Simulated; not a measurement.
# O2C2H4, PBE: a self-consistent calculation at fixed positions

Program: an electronic-structure code (development build), plane waves with its own PAW datasets. The system is an isolated atom, molecule or cluster in a periodic box.

## Input

Lengths are in Å, energies in eV and positions fractional. Keys for the starting density, mixing and convergence are left out.

```yaml
crystal:
  lattice:
    - [10.787552, 0.0, 0.0]
    - [0.0, 9.557201, 0.0]
    - [0.0, 0.0, 9.809032]
  atoms:
    - { symbol: O, position: [0.478407537, 0.613886679, 0.376200467] }
    - { symbol: C, position: [0.496305685, 0.494021813, 0.424848409] }
    - { symbol: O, position: [0.411278682, 0.386113321, 0.389818214] }
    - { symbol: C, position: [0.594059507, 0.473727078, 0.529684049] }
    - { symbol: H, position: [0.342076003, 0.395287476, 0.450973953] }
    - { symbol: H, position: [0.647924868, 0.567515189, 0.541800137] }
    - { symbol: H, position: [0.657923997, 0.392246155, 0.49160433] }
    - { symbol: H, position: [0.557129994, 0.435215146, 0.623799533] }
kpoints:
  mp_grid: { grid: [1, 1, 1], shift: [0.0, 0.0, 0.0] }
magnetization:
  spin_polarized: false
scf:
  occupations: { method: fermi_dirac, width: 0.0291 }
  lower_state_search: "off"
hamiltonian:
  pseudopotentials: { kind: paw }
  xc: pbe
basis:
  ecutwfc: 420
```

## Result

- Free energy: -1699.3560 eV per cell, -212.4195 eV per atom (its zero depends on the PAW datasets)
- Energy extrapolated to zero smearing: -1699.3560 eV per cell
- Valence electrons: 24
- k-points at the start of the run: 1
- Spin: not polarised

Electrons near each atom are the smooth valence density's integral over a sphere (radii in Å: O 0.95, C 1.06, H 0.66). The spheres may overlap, only waves up to 11 Å⁻¹ are summed, and the values aren't ionic charges.

| Atom | Electrons |
|---|---|
| O 1 | 5.86 |
| C 2 | 5.11 |
| O 3 | 5.95 |
| C 4 | 4.71 |
| H 5 | 1.05 |
| H 6 | 0.89 |
| H 7 | 0.85 |
| H 8 | 0.89 |

Long-wave Fourier components of the smooth valence density, as its integral over the cell times exp(-iG·r), in electrons:

| h k l | d, Å | Re | Im |
|---|---|---|---|
| 1 0 0 | 10.788 | -20.4 | -0.79 |
| 0 0 1 | 9.809 | -19.1 | -8.49 |
| 0 1 0 | 9.557 | -19.4 | -1.73 |
| 1 0 1 | 7.257 | 12.4 | 7.64 |
| 1 0 -1 | 7.257 | 19.6 | -7.82 |
| 1 1 0 | 7.154 | 15.2 | 0.69 |
| 1 -1 0 | 7.154 | 17.7 | -0.75 |
| 0 1 1 | 6.845 | 15.9 | 7.97 |
| 0 1 -1 | 6.845 | 15.2 | -4.44 |
| 1 1 1 | 5.780 | -10.1 | -4.91 |
| 1 1 -1 | 5.780 | -14.2 | 4.31 |
| 1 -1 1 | 5.780 | -10.5 | -5.24 |
| 1 -1 -1 | 5.780 | -17.4 | 8.33 |
| 2 0 0 | 5.394 | 12.1 | 2.07 |

This state isn't known to be the ground state.
